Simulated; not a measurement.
# Ca2Tb2F12, PBE: a self-consistent calculation at fixed positions

Program: an electronic-structure code (development build), plane waves with its own PAW datasets. The cell is strained, with displaced atoms. It was generated, and needn't be a real material.

## Input

Lengths are in Å, energies in eV and positions fractional. Keys for the starting density, mixing and convergence are left out.

```yaml
crystal:
  lattice:
    - [5.221479, 0.040662, -0.07117]
    - [0.040662, 5.262475, -0.062189]
    - [-0.104136, -0.090996, 7.343085]
  atoms:
    - { symbol: Ca, position: [0.99895, 0.004987, 0.500277] }
    - { symbol: Ca, position: [0.027869, 0.007975, 0.998413] }
    - { symbol: Tb, position: [0.486498, 0.516926, 0.764453] }
    - { symbol: Tb, position: [0.516747, 0.49905, 0.259068] }
    - { symbol: F, position: [0.217832, 0.246786, 0.307559] }
    - { symbol: F, position: [0.766753, 0.195221, 0.82077] }
    - { symbol: F, position: [0.797698, 0.746677, 0.320128] }
    - { symbol: F, position: [0.249334, 0.807087, 0.814968] }
    - { symbol: F, position: [0.775164, 0.74615, 0.696732] }
    - { symbol: F, position: [0.24965, 0.795495, 0.199735] }
    - { symbol: F, position: [0.225001, 0.237903, 0.67894] }
    - { symbol: F, position: [0.731708, 0.19184, 0.173424] }
    - { symbol: F, position: [0.316436, 0.668795, 0.484638] }
    - { symbol: F, position: [0.345672, 0.334639, 0.996023] }
    - { symbol: F, position: [0.641864, 0.305598, 0.50359] }
    - { symbol: F, position: [0.666752, 0.642205, 0.021709] }
kpoints:
  mp_grid: { grid: [4, 4, 3], shift: [0.5, 0.5, 0.5] }
magnetization:
  spin_polarized: false
scf:
  occupations: { method: fermi_dirac }
  lower_state_search: "off"
hamiltonian:
  pseudopotentials: { kind: paw }
  xc: pbe
basis:
  ecutwfc: 420
```

## Result

- Free energy: -33230.1324 eV per cell, -2076.8833 eV per atom (its zero depends on the PAW datasets)
- Energy extrapolated to zero smearing: -33229.3551 eV per cell
- Valence electrons: 142
- k-points at the start of the run: 24
- Spin: not polarised

Electrons near each atom are the smooth valence density's integral over a sphere (radii in Å: Ca 1.40, Tb 1.40, F 0.96). The spheres may overlap, only waves up to 11 Å⁻¹ are summed, and the values aren't ionic charges.

| Atom | Electrons |
|---|---|
| Ca 1 | 8.59 |
| Ca 2 | 8.72 |
| Tb 3 | 17.26 |
| Tb 4 | 17.37 |
| F 5 | 6.71 |
| F 6 | 6.70 |
| F 7 | 6.75 |
| F 8 | 6.79 |
| F 9 | 6.72 |
| F 10 | 6.73 |
| F 11 | 6.74 |
| F 12 | 6.72 |
| F 13 | 6.72 |
| F 14 | 6.75 |
| F 15 | 6.72 |
| F 16 | 6.75 |

Long-wave Fourier components of the smooth valence density, as its integral over the cell times exp(-iG·r), in electrons:

| h k l | d, Å | Re | Im |
|---|---|---|---|
| 0 0 1 | 7.339 | 0.93 | -1.27 |
| 0 1 0 | 5.261 | -19.0 | -0.01 |
| 1 0 0 | 5.220 | -23.7 | -1.85 |
| 0 1 -1 | 4.325 | 1.00 | -2.45 |
| 1 0 -1 | 4.310 | -4.75 | 0.17 |
| 0 1 1 | 4.228 | 0.86 | 0.46 |
| 1 0 1 | 4.199 | -0.85 | 1.77 |
| 1 1 0 | 3.733 | 45.5 | -0.71 |
| 1 -1 0 | 3.678 | 44.9 | -2.32 |
| 0 0 2 | 3.670 | -22.2 | 4.29 |
| 1 1 -1 | 3.378 | 1.64 | -3.02 |
| 1 -1 -1 | 3.292 | 4.76 | -1.04 |
| 1 -1 1 | 3.284 | -3.29 | -0.24 |
| 1 1 1 | 3.279 | 2.38 | -3.11 |

This state isn't known to be the ground state.
